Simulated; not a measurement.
# Ba4La4Zn2, HSE06: a self-consistent calculation at fixed positions

Program: an electronic-structure code (development build), plane waves with its own PAW datasets. The cell is a known structure type with other elements put in, at an estimated volume. It was generated, and needn't be a real material.

## Input

Lengths are in Å, energies in eV and positions fractional. Keys for the starting density, mixing and convergence are left out.

```yaml
crystal:
  lattice:
    - [0.0, 0.0, 7.029646]
    - [7.102531, -3.609524, 3.514823]
    - [7.102531, 3.609524, -3.514823]
  atoms:
    - { symbol: Ba, position: [0.29327, 0.07086, 0.6574] }
    - { symbol: Ba, position: [0.70673, 0.92914, 0.3426] }
    - { symbol: Ba, position: [0.20673, 0.6574, 0.07086] }
    - { symbol: Ba, position: [0.79327, 0.3426, 0.92914] }
    - { symbol: La, position: [0.28871, 0.82502, 0.40244] }
    - { symbol: La, position: [0.71129, 0.17498, 0.59756] }
    - { symbol: La, position: [0.21129, 0.40244, 0.82502] }
    - { symbol: La, position: [0.78871, 0.59756, 0.17498] }
    - { symbol: Zn, position: [0.25, 0.5, 0.5] }
    - { symbol: Zn, position: [0.75, 0.5, 0.5] }
kpoints:
  mp_grid: { grid: [2, 2, 2], shift: [0, 0, 0] }
magnetization:
  spin_polarized: false
scf:
  occupations: { method: fermi_dirac }
hamiltonian:
  pseudopotentials: { kind: paw }
  xc: hse06
basis:
  ecutwfc: 420
```

## Result

The hybrid ran on the mesh above. Its free energy and density were then corrected to a 4×3×3 mesh, by adding the change that a PBE run showed between the two meshes.

- Free energy: -55469.8743 eV per cell, -5546.9874 eV per atom (its zero depends on the PAW datasets)
- Valence electrons: 108
- k-points at the start of the run: 5
- Spin: not polarised

Electrons near each atom are the smooth valence density's integral over a sphere (radii in Å: Ba 1.40, La 1.40, Zn 1.40). The spheres may overlap, only waves up to 11 Å⁻¹ are summed, and the values aren't ionic charges.

| Atom | Electrons |
|---|---|
| Ba 1 | 7.42 |
| Ba 2 | 7.42 |
| Ba 3 | 7.42 |
| Ba 4 | 7.42 |
| La 5 | 8.26 |
| La 6 | 8.26 |
| La 7 | 8.26 |
| La 8 | 8.26 |
| Zn 9 | 11.53 |
| Zn 10 | 11.53 |

Long-wave Fourier components of the smooth valence density, as its integral over the cell times exp(-iG·r), in electrons:

| h k l | d, Å | Re | Im |
|---|---|---|---|
| 0 1 1 | 7.103 | 23.3 | 0.00 |
| 0 0 1 | 6.436 | -23.0 | 0.00 |
| 0 1 0 | 6.436 | -23.0 | 0.00 |
| 1 0 -2 | 4.108 | -2.84 | 0.00 |
| 1 1 1 | 4.108 | -2.84 | 0.00 |
| 1 2 0 | 4.108 | 2.84 | 0.00 |
| 1 -1 -1 | 4.108 | 2.84 | 0.00 |
| 0 1 2 | 3.959 | -20.8 | 0.00 |
| 0 2 1 | 3.959 | -20.8 | 0.00 |
| 0 1 -1 | 3.610 | -14.6 | 0.00 |
| 0 2 2 | 3.551 | -17.5 | 0.00 |
| 2 1 -1 | 3.515 | 18.3 | 0.00 |
| 0 0 2 | 3.218 | 17.0 | 0.00 |
| 0 2 0 | 3.218 | 17.0 | 0.00 |

This state isn't known to be the ground state.
